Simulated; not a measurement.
# Na4F4, r2SCAN: a self-consistent calculation at fixed positions

Program: an electronic-structure code (development build), plane waves with its own PAW datasets. The cell is strained, with displaced atoms. It was generated, and needn't be a real material.

## Input

Lengths are in Å, energies in eV and positions fractional. Keys for the starting density, mixing and convergence are left out.

```yaml
crystal:
  lattice:
    - [-4.745798, -0.050687, -0.00813]
    - [0.00813, 0.050237, 4.633469]
    - [-2.318147, 4.672711, 2.362906]
  atoms:
    - { symbol: Na, position: [0.008952, 0.01245, 0.992535] }
    - { symbol: Na, position: [0.5048, 0.497057, 0.002673] }
    - { symbol: Na, position: [0.251704, 0.739464, 0.503169] }
    - { symbol: Na, position: [0.735723, 0.248053, 0.506989] }
    - { symbol: F, position: [0.240483, 0.254805, 0.504153] }
    - { symbol: F, position: [0.752658, 0.750678, 0.503563] }
    - { symbol: F, position: [0.002164, 0.497986, 0.993524] }
    - { symbol: F, position: [0.499993, 0.001571, 0.993037] }
kpoints:
  mp_grid: { grid: [4, 5, 4], shift: [0.5, 0.5, 0.0] }
magnetization:
  spin_polarized: false
scf:
  occupations: { method: fermi_dirac }
  lower_state_search: "off"
hamiltonian:
  pseudopotentials: { kind: paw }
  xc: r2scan
basis:
  ecutwfc: 500
```

## Result

- Free energy: -9205.3881 eV per cell, -1150.6735 eV per atom (its zero depends on the PAW datasets)
- Energy extrapolated to zero smearing: -9205.3881 eV per cell
- Valence electrons: 64
- k-points at the start of the run: 40
- Spin: not polarised

Electrons near each atom are the smooth valence density's integral over a sphere (radii in Å: Na 1.40, F 0.96). The spheres may overlap, only waves up to 11 Å⁻¹ are summed, and the values aren't ionic charges.

| Atom | Electrons |
|---|---|
| Na 1 | 8.41 |
| Na 2 | 8.40 |
| Na 3 | 8.41 |
| Na 4 | 8.40 |
| F 5 | 6.74 |
| F 6 | 6.74 |
| F 7 | 6.74 |
| F 8 | 6.74 |

Long-wave Fourier components of the smooth valence density, as its integral over the cell times exp(-iG·r), in electrons:

| h k l | d, Å | Re | Im |
|---|---|---|---|
| 0 0 1 | 4.671 | -0.01 | 1.60 |
| 1 0 0 | 4.268 | -0.26 | -0.30 |
| 1 0 1 | 4.194 | 0.11 | 0.17 |
| 0 1 1 | 4.186 | 0.77 | -0.38 |
| 0 1 0 | 4.115 | -0.59 | -0.87 |
| 1 -1 0 | 3.320 | 0.01 | 0.37 |
| 1 1 1 | 3.310 | -0.01 | -2.13 |
| 1 -1 -1 | 2.746 | 4.51 | -0.09 |
| 1 1 2 | 2.701 | 4.61 | -0.73 |
| 1 1 0 | 2.700 | 4.48 | 0.08 |
| 1 -1 1 | 2.668 | 4.58 | -0.89 |
| 1 0 -1 | 2.630 | 0.34 | -0.58 |
| 0 1 2 | 2.611 | -0.81 | 0.13 |
| 1 0 2 | 2.578 | 0.03 | 0.53 |

This state isn't known to be the ground state.
